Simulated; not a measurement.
# LiCs2F6Ga, PBE: a self-consistent calculation at fixed positions

Program: an electronic-structure code (development build), plane waves with its own PAW datasets. The cell is disordered. It was generated, and needn't be a real material.

## Input

Lengths are in Å, energies in eV and positions fractional. Keys for the starting density, mixing and convergence are left out.

```yaml
crystal:
  lattice:
    - [7.066543, 0.442908, -0.57721]
    - [-0.513133, 6.407669, 0.191909]
    - [-0.201652, -0.14189, 4.222259]
  atoms:
    - { symbol: Li, position: [0.033607, 0.753787, 0.793917] }
    - { symbol: Cs, position: [0.636971, 0.392561, 0.116655] }
    - { symbol: Cs, position: [0.108146, 0.254822, 0.711279] }
    - { symbol: F, position: [0.706072, 0.930874, 0.740323] }
    - { symbol: F, position: [0.79652, 0.007871, 0.392415] }
    - { symbol: F, position: [0.031664, 0.909713, 0.269505] }
    - { symbol: F, position: [0.74, 0.679303, 0.638233] }
    - { symbol: F, position: [0.634653, 0.835991, 0.207771] }
    - { symbol: F, position: [0.340807, 0.774622, 0.928382] }
    - { symbol: Ga, position: [0.389305, 0.981831, 0.321207] }
kpoints:
  mp_grid: { grid: [3, 3, 4], shift: [0.0, 0.0, 0.0] }
magnetization:
  spin_polarized: false
scf:
  occupations: { method: tetrahedron }
  lower_state_search: "off"
hamiltonian:
  pseudopotentials: { kind: paw }
  xc: pbe
basis:
  ecutwfc: 420
```

## Result

- Free energy: -20173.1563 eV per cell, -2017.3156 eV per atom (its zero depends on the PAW datasets)
- Valence electrons: 76
- k-points at the start of the run: 19
- Spin: not polarised

Electrons near each atom are the smooth valence density's integral over a sphere (radii in Å: Li 1.40, Cs 1.40, F 0.96, Ga 1.40). The spheres may overlap, only waves up to 11 Å⁻¹ are summed, and the values aren't ionic charges.

| Atom | Electrons |
|---|---|
| Li 1 | 2.54 |
| Cs 2 | 6.71 |
| Cs 3 | 6.70 |
| F 4 | 6.57 |
| F 5 | 6.61 |
| F 6 | 6.64 |
| F 7 | 6.65 |
| F 8 | 6.64 |
| F 9 | 6.65 |
| Ga 10 | 11.75 |

Long-wave Fourier components of the smooth valence density, as its integral over the cell times exp(-iG·r), in electrons:

| h k l | d, Å | Re | Im |
|---|---|---|---|
| 1 0 0 | 7.042 | -7.65 | 10.6 |
| 0 1 0 | 6.430 | 26.3 | 17.4 |
| 1 -1 0 | 4.796 | 3.36 | 4.71 |
| 1 1 0 | 4.702 | -8.08 | -6.34 |
| 0 0 1 | 4.193 | -4.11 | -8.33 |
| 1 0 -1 | 3.829 | -2.94 | -13.8 |
| 2 0 0 | 3.521 | -9.73 | -2.25 |
| 0 1 -1 | 3.516 | -8.57 | 16.8 |
| 0 1 1 | 3.508 | -8.67 | -12.4 |
| 1 0 1 | 3.412 | -6.76 | 0.45 |
| 1 -1 -1 | 3.303 | 2.02 | -5.28 |
| 1 1 -1 | 3.278 | 11.7 | 2.18 |
| 0 2 0 | 3.215 | 4.42 | 16.5 |
| 2 -1 0 | 3.114 | 1.77 | 13.7 |

This state isn't known to be the ground state.
